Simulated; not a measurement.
# La2Co2FeC, PBE: a self-consistent calculation at fixed positions

Program: an electronic-structure code (development build), plane waves with its own PAW datasets. The cell is a known structure type with other elements put in, at an estimated volume. It was generated, and needn't be a real material.

## Input

Lengths are in Å, energies in eV and positions fractional. Keys for the starting density, mixing and convergence are left out.

```yaml
crystal:
  lattice:
    - [-2.022292, 3.085098, 4.54153]
    - [4.044584, 0.0, 0.0]
    - [2.022292, 3.085098, -4.54153]
  atoms:
    - { symbol: La, position: [0.30991, 0.80991, 0.69009] }
    - { symbol: La, position: [0.69009, 0.19009, 0.30991] }
    - { symbol: Co, position: [0.7956, 0.5, 0.7956] }
    - { symbol: Co, position: [0.2044, 0.5, 0.2044] }
    - { symbol: Fe, position: [0.0, 0.0, 0.0] }
    - { symbol: C, position: [0.5, 0.5, 0.5] }
kpoints:
  mp_grid: { grid: [4, 5, 4], shift: [0.5, 0.5, 0.5] }
magnetization:
  spin_polarized: false
scf:
  occupations: { method: gaussian, width: 0.0121 }
  lower_state_search: "off"
hamiltonian:
  pseudopotentials: { kind: paw }
  xc: pbe
basis:
  ecutwfc: 420
```

## Result

- Free energy: -27484.0208 eV per cell, -4580.6701 eV per atom (its zero depends on the PAW datasets)
- Energy extrapolated to zero smearing: -27484.0202 eV per cell
- Valence electrons: 76
- k-points at the start of the run: 26
- Spin: not polarised

Electrons near each atom are the smooth valence density's integral over a sphere (radii in Å: La 1.40, Co 1.39, Fe 1.40, C 1.06). The spheres may overlap, only waves up to 11 Å⁻¹ are summed, and the values aren't ionic charges.

| Atom | Electrons |
|---|---|
| La 1 | 8.25 |
| La 2 | 8.25 |
| Co 3 | 17.10 |
| Co 4 | 17.10 |
| Fe 5 | 15.63 |
| C 6 | 3.90 |

Long-wave Fourier components of the smooth valence density, as its integral over the cell times exp(-iG·r), in electrons:

| h k l | d, Å | Re | Im |
|---|---|---|---|
| 1 0 0 | 5.104 | 13.9 | 0.00 |
| 0 0 1 | 5.104 | 13.9 | 0.00 |
| 1 0 -1 | 4.542 | 36.7 | 0.00 |
| 0 1 0 | 3.695 | -13.8 | 0.00 |
| 1 -1 -1 | 3.695 | -13.8 | 0.00 |
| 1 -1 0 | 3.383 | -2.36 | 0.00 |
| 0 1 1 | 3.383 | -2.36 | 0.00 |
| 1 0 1 | 3.085 | 1.00 | 0.00 |
| 2 0 -1 | 2.718 | 21.3 | 0.00 |
| 1 0 -2 | 2.718 | 21.3 | 0.00 |
| 0 1 -1 | 2.713 | 11.0 | 0.00 |
| 1 1 0 | 2.713 | 11.0 | 0.00 |
| 2 -1 -1 | 2.713 | 11.0 | 0.00 |
| 1 -1 -2 | 2.713 | 11.0 | 0.00 |

This state isn't known to be the ground state.
